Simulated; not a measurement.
# TmMn6Ge6, r2SCAN: a self-consistent calculation at fixed positions

Program: an electronic-structure code (development build), plane waves with its own PAW datasets. The cell is a slab in vacuum. It was generated, and needn't be a real material.

## Input

Lengths are in Å, energies in eV and positions fractional. Keys for the starting density, mixing and convergence are left out.

```yaml
crystal:
  lattice:
    - [5.339979, 0.0, 0.0]
    - [2.504658, 9.337064, 0.0]
    - [0.0, 0.0, 20.21838138]
  atoms:
    - { symbol: Tm, position: [0.9781, 0.978851, 0.42040952] }
    - { symbol: Mn, position: [0.175861, 0.051073, 0.56198927] }
    - { symbol: Mn, position: [0.38886, 0.158922, 0.46584903] }
    - { symbol: Mn, position: [0.670565, 0.05546, 0.56242827] }
    - { symbol: Mn, position: [0.877459, 0.665537, 0.46881242] }
    - { symbol: Mn, position: [0.171724, 0.559726, 0.56548884] }
    - { symbol: Mn, position: [0.361258, 0.681103, 0.46960115] }
    - { symbol: Ge, position: [0.234155, 0.445194, 0.45015468] }
    - { symbol: Ge, position: [0.313065, 0.283716, 0.57959048] }
    - { symbol: Ge, position: [0.041955, 0.823086, 0.5439146] }
    - { symbol: Ge, position: [0.511105, 0.898833, 0.48575654] }
    - { symbol: Ge, position: [0.824393, 0.245476, 0.48983748] }
    - { symbol: Ge, position: [0.715961, 0.473795, 0.54539488] }
kpoints:
  mp_grid: { grid: [4, 2, 1], shift: [0.5, 0.5, 0.0] }
magnetization:
  spin_polarized: false
scf:
  occupations: { method: fermi_dirac }
  lower_state_search: standard
hamiltonian:
  pseudopotentials: { kind: paw }
  xc: r2scan
efield:
  axis: 3
  dipole_correction: true
basis:
  ecutwfc: 500
```

## Result

- Free energy: -62148.4150 eV per cell, -4780.6473 eV per atom (its zero depends on the PAW datasets)
- Energy extrapolated to zero smearing: -62147.9097 eV per cell
- Valence electrons: 197
- k-points at the start of the run: 4
- Spin: not polarised

Electrons near each atom are the smooth valence density's integral over a sphere (radii in Å: Tm 1.40, Mn 1.40, Ge 1.40). The spheres may overlap, only waves up to 11 Å⁻¹ are summed, and the values aren't ionic charges.

| Atom | Electrons |
|---|---|
| Tm 1 | 20.85 |
| Mn 2 | 14.45 |
| Mn 3 | 14.45 |
| Mn 4 | 14.47 |
| Mn 5 | 14.45 |
| Mn 6 | 14.37 |
| Mn 7 | 14.48 |
| Ge 8 | 12.81 |
| Ge 9 | 12.84 |
| Ge 10 | 13.14 |
| Ge 11 | 13.18 |
| Ge 12 | 12.95 |
| Ge 13 | 12.81 |

Long-wave Fourier components of the smooth valence density, as its integral over the cell times exp(-iG·r), in electrons:

| h k l | d, Å | Re | Im |
|---|---|---|---|
| 0 0 1 | 20.218 | -184 | 5.47 |
| 0 0 2 | 10.109 | 150 | -9.15 |
| 0 1 0 | 9.337 | 18.2 | -1.13 |
| 0 1 1 | 8.477 | -8.66 | -4.84 |
| 0 1 -1 | 8.477 | -23.1 | 4.72 |
| 0 1 2 | 6.859 | -2.63 | 10.7 |
| 0 1 -2 | 6.859 | 21.9 | -4.37 |
| 0 0 3 | 6.739 | -102 | 9.75 |
| 0 1 3 | 5.465 | 12.4 | -14.0 |
| 0 1 -3 | 5.465 | -15.3 | 0.03 |
| 1 0 0 | 5.158 | 15.1 | -21.1 |
| 1 1 0 | 5.110 | 2.94 | 25.9 |
| 0 0 4 | 5.055 | 50.6 | -6.87 |
| 1 0 1 | 4.998 | -8.80 | 14.1 |

This state isn't known to be the ground state.
